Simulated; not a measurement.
# Ti4O4Br3Pb, PBE: a self-consistent calculation at fixed positions

Program: an electronic-structure code (development build), plane waves with its own PAW datasets. The cell is a crystal's, with a point defect. It was generated, and needn't be a real material.

## Input

Lengths are in Å, energies in eV and positions fractional. Keys for the starting density, mixing and convergence are left out.

```yaml
crystal:
  lattice:
    - [3.615156, -0.019262, 0.023728]
    - [-0.035472, 6.924899, -0.195639]
    - [0.053441, -0.239261, 8.435906]
  atoms:
    - { symbol: Ti, position: [0.245582, 0.366997, 0.10767] }
    - { symbol: Ti, position: [0.246549, 0.879266, 0.117172] }
    - { symbol: Ti, position: [0.754846, 0.11187, 0.883394] }
    - { symbol: Ti, position: [0.730959, 0.623477, 0.893798] }
    - { symbol: O, position: [0.220379, 0.111169, 0.939285] }
    - { symbol: O, position: [0.236654, 0.623614, 0.953954] }
    - { symbol: O, position: [0.768295, 0.378568, 0.058779] }
    - { symbol: O, position: [0.739339, 0.879542, 0.054426] }
    - { symbol: Br, position: [0.224082, 0.120349, 0.331574] }
    - { symbol: Br, position: [0.254197, 0.619173, 0.351139] }
    - { symbol: Pb, position: [0.774266, 0.380455, 0.67449] }
    - { symbol: Br, position: [0.749424, 0.89131, 0.676753] }
kpoints:
  mp_grid: { grid: [5, 3, 2], shift: [0.0, 0.0, 0.5] }
magnetization:
  spin_polarized: false
scf:
  occupations: { method: fermi_dirac }
  lower_state_search: "off"
hamiltonian:
  pseudopotentials: { kind: paw }
  xc: pbe
total_charge: -1
basis:
  ecutwfc: 420
```

## Result

- Free energy: -32524.2263 eV per cell, -2710.3522 eV per atom (its zero depends on the PAW datasets)
- Energy extrapolated to zero smearing: -32524.0918 eV per cell
- Valence electrons: 108
- k-points at the start of the run: 15
- Spin: not polarised

Electrons near each atom are the smooth valence density's integral over a sphere (radii in Å: Ti 1.40, O 0.95, Br 1.40, Pb 1.40). The spheres may overlap, only waves up to 11 Å⁻¹ are summed, and the values aren't ionic charges.

| Atom | Electrons |
|---|---|
| Ti 1 | 11.71 |
| Ti 2 | 11.67 |
| Ti 3 | 12.03 |
| Ti 4 | 11.80 |
| O 5 | 5.85 |
| O 6 | 5.83 |
| O 7 | 5.84 |
| O 8 | 5.83 |
| Br 9 | 6.23 |
| Br 10 | 6.15 |
| Pb 11 | 12.33 |
| Br 12 | 6.30 |

Long-wave Fourier components of the smooth valence density, as its integral over the cell times exp(-iG·r), in electrons:

| h k l | d, Å | Re | Im |
|---|---|---|---|
| 0 0 1 | 8.425 | 40.0 | 6.22 |
| 0 1 0 | 6.916 | -3.05 | -4.41 |
| 0 1 -1 | 5.500 | -0.94 | 5.51 |
| 0 1 1 | 5.204 | 6.48 | -1.26 |
| 0 0 2 | 4.213 | 9.52 | -3.82 |
| 0 1 -2 | 3.692 | 3.82 | 0.10 |
| 1 0 0 | 3.615 | 3.11 | 5.17 |
| 0 1 2 | 3.511 | -3.63 | 6.72 |
| 0 2 0 | 3.458 | 4.39 | 4.97 |
| 1 0 1 | 3.337 | -29.7 | -1.21 |
| 1 0 -1 | 3.307 | 30.2 | -1.99 |
| 0 2 -1 | 3.265 | -9.26 | -3.64 |
| 1 -1 0 | 3.217 | -2.86 | -0.52 |
| 1 1 0 | 3.191 | 3.08 | -6.47 |

This state isn't known to be the ground state.
